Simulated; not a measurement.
# O4S, LDA: a self-consistent calculation at fixed positions

Program: an electronic-structure code (development build), plane waves with its own PAW datasets. The system is an isolated atom, molecule or cluster in a periodic box.

## Input

Lengths are in Å, energies in eV and positions fractional. Keys for the starting density, mixing and convergence are left out.

```yaml
crystal:
  lattice:
    - [12.677997, 0.0, 0.0]
    - [0.0, 12.545641, 0.0]
    - [0.0, 0.0, 12.693884]
  atoms:
    - { symbol: O, position: [0.585434022, 0.571084894, 0.414047138] }
    - { symbol: O, position: [0.525833455, 0.581060358, 0.585952862] }
    - { symbol: S, position: [0.513264264, 0.519728618, 0.488223453] }
    - { symbol: O, position: [0.536564251, 0.418939642, 0.502715215] }
    - { symbol: O, position: [0.414565978, 0.530256055, 0.455565401] }
kpoints:
  mp_grid: { grid: [1, 1, 1], shift: [0.0, 0.0, 0.0] }
magnetization:
  spin_polarized: false
scf:
  occupations: { method: fermi_dirac }
  lower_state_search: "off"
hamiltonian:
  pseudopotentials: { kind: paw }
  xc: lda
basis:
  ecutwfc: 420
```

## Result

- Free energy: -3080.6154 eV per cell, -616.1231 eV per atom (its zero depends on the PAW datasets)
- Energy extrapolated to zero smearing: -3080.4257 eV per cell
- Valence electrons: 30
- k-points at the start of the run: 1
- Spin: not polarised

Electrons near each atom are the smooth valence density's integral over a sphere (radii in Å: O 0.95, S 1.32). The spheres may overlap, only waves up to 11 Å⁻¹ are summed, and the values aren't ionic charges.

| Atom | Electrons |
|---|---|
| O 1 | 5.74 |
| O 2 | 5.73 |
| S 3 | 12.11 |
| O 4 | 6.06 |
| O 5 | 6.02 |

Long-wave Fourier components of the smooth valence density, as its integral over the cell times exp(-iG·r), in electrons:

| h k l | d, Å | Re | Im |
|---|---|---|---|
| 0 0 1 | 12.694 | -27.3 | -1.94 |
| 1 0 0 | 12.678 | -27.3 | 2.77 |
| 0 1 0 | 12.546 | -26.9 | 4.37 |
| 1 0 1 | 8.970 | 25.1 | -0.98 |
| 1 0 -1 | 8.970 | 24.6 | -3.52 |
| 0 1 1 | 8.923 | 24.8 | -1.47 |
| 0 1 -1 | 8.923 | 24.3 | -5.40 |
| 1 1 0 | 8.918 | 23.9 | -5.93 |
| 1 -1 0 | 8.918 | 25.0 | 1.62 |
| 1 1 1 | 7.297 | -22.1 | 3.59 |
| 1 1 -1 | 7.297 | -21.8 | 5.70 |
| 1 -1 1 | 7.297 | -22.8 | -2.85 |
| 1 -1 -1 | 7.297 | -22.5 | 0.41 |
| 0 0 2 | 6.347 | 20.2 | 3.48 |

This state isn't known to be the ground state.
